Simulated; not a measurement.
# Ir4Lu4Si4, r2SCAN: a self-consistent calculation at fixed positions

Program: an electronic-structure code (development build), plane waves with its own PAW datasets. The cell is disordered. It was generated, and needn't be a real material.

## Input

Lengths are in Å, energies in eV and positions fractional. Keys for the starting density, mixing and convergence are left out.

```yaml
crystal:
  lattice:
    - [7.841894, 0.368946, 0.438099]
    - [0.4322, 5.726473, 0.568788]
    - [-0.074189, 0.327679, 5.264839]
  atoms:
    - { symbol: Ir, position: [0.360331, 0.306503, 0.46867] }
    - { symbol: Ir, position: [0.870284, 0.663802, 0.334205] }
    - { symbol: Ir, position: [0.739085, 0.485561, 0.967056] }
    - { symbol: Ir, position: [0.041433, 0.240075, 0.419846] }
    - { symbol: Lu, position: [0.346584, 0.119783, 0.001302] }
    - { symbol: Lu, position: [0.970094, 0.049414, 0.966015] }
    - { symbol: Lu, position: [0.664055, 0.945469, 0.668136] }
    - { symbol: Lu, position: [0.080966, 0.556758, 0.780785] }
    - { symbol: Si, position: [0.38245, 0.728203, 0.768021] }
    - { symbol: Si, position: [0.65443, 0.395436, 0.418807] }
    - { symbol: Si, position: [0.657238, 0.110688, 0.170496] }
    - { symbol: Si, position: [0.400891, 0.717401, 0.341039] }
kpoints:
  mp_grid: { grid: [3, 3, 4], shift: [0.0, 0.0, 0.5] }
magnetization:
  spin_polarized: false
scf:
  occupations: { method: fermi_dirac }
  lower_state_search: "off"
hamiltonian:
  pseudopotentials: { kind: paw }
  xc: r2scan
basis:
  ecutwfc: 500
```

## Result

- Free energy: -109325.7272 eV per cell, -9110.4773 eV per atom (its zero depends on the PAW datasets)
- Energy extrapolated to zero smearing: -109325.5916 eV per cell
- Valence electrons: 184
- k-points at the start of the run: 18
- Spin: not polarised

Electrons near each atom are the smooth valence density's integral over a sphere (radii in Å: Ir 1.40, Lu 1.40, Si 1.40). The spheres may overlap, only waves up to 11 Å⁻¹ are summed, and the values aren't ionic charges.

| Atom | Electrons |
|---|---|
| Ir 1 | 16.12 |
| Ir 2 | 16.02 |
| Ir 3 | 16.06 |
| Ir 4 | 15.87 |
| Lu 5 | 23.15 |
| Lu 6 | 23.06 |
| Lu 7 | 23.12 |
| Lu 8 | 22.98 |
| Si 9 | 3.48 |
| Si 10 | 3.86 |
| Si 11 | 3.81 |
| Si 12 | 3.46 |

Long-wave Fourier components of the smooth valence density, as its integral over the cell times exp(-iG·r), in electrons:

| h k l | d, Å | Re | Im |
|---|---|---|---|
| 1 0 0 | 7.797 | 23.8 | 6.12 |
| 0 1 0 | 5.655 | 10.1 | -21.6 |
| 0 0 1 | 5.207 | 14.4 | 22.2 |
| 1 1 0 | 4.867 | -44.3 | 8.72 |
| 1 0 1 | 4.381 | 7.90 | -1.10 |
| 1 -1 0 | 4.335 | 11.9 | -2.66 |
| 1 0 -1 | 4.281 | 11.0 | -4.70 |
| 0 1 1 | 4.165 | 4.80 | -0.95 |
| 2 0 0 | 3.898 | 7.24 | 8.47 |
| 1 1 1 | 3.853 | -3.41 | -29.8 |
| 0 1 -1 | 3.566 | 27.4 | -10.5 |
| 1 -1 -1 | 3.518 | 24.8 | -5.25 |
| 2 1 0 | 3.409 | 22.2 | 3.06 |
| 1 1 -1 | 3.318 | 38.3 | -10.7 |

This state isn't known to be the ground state.
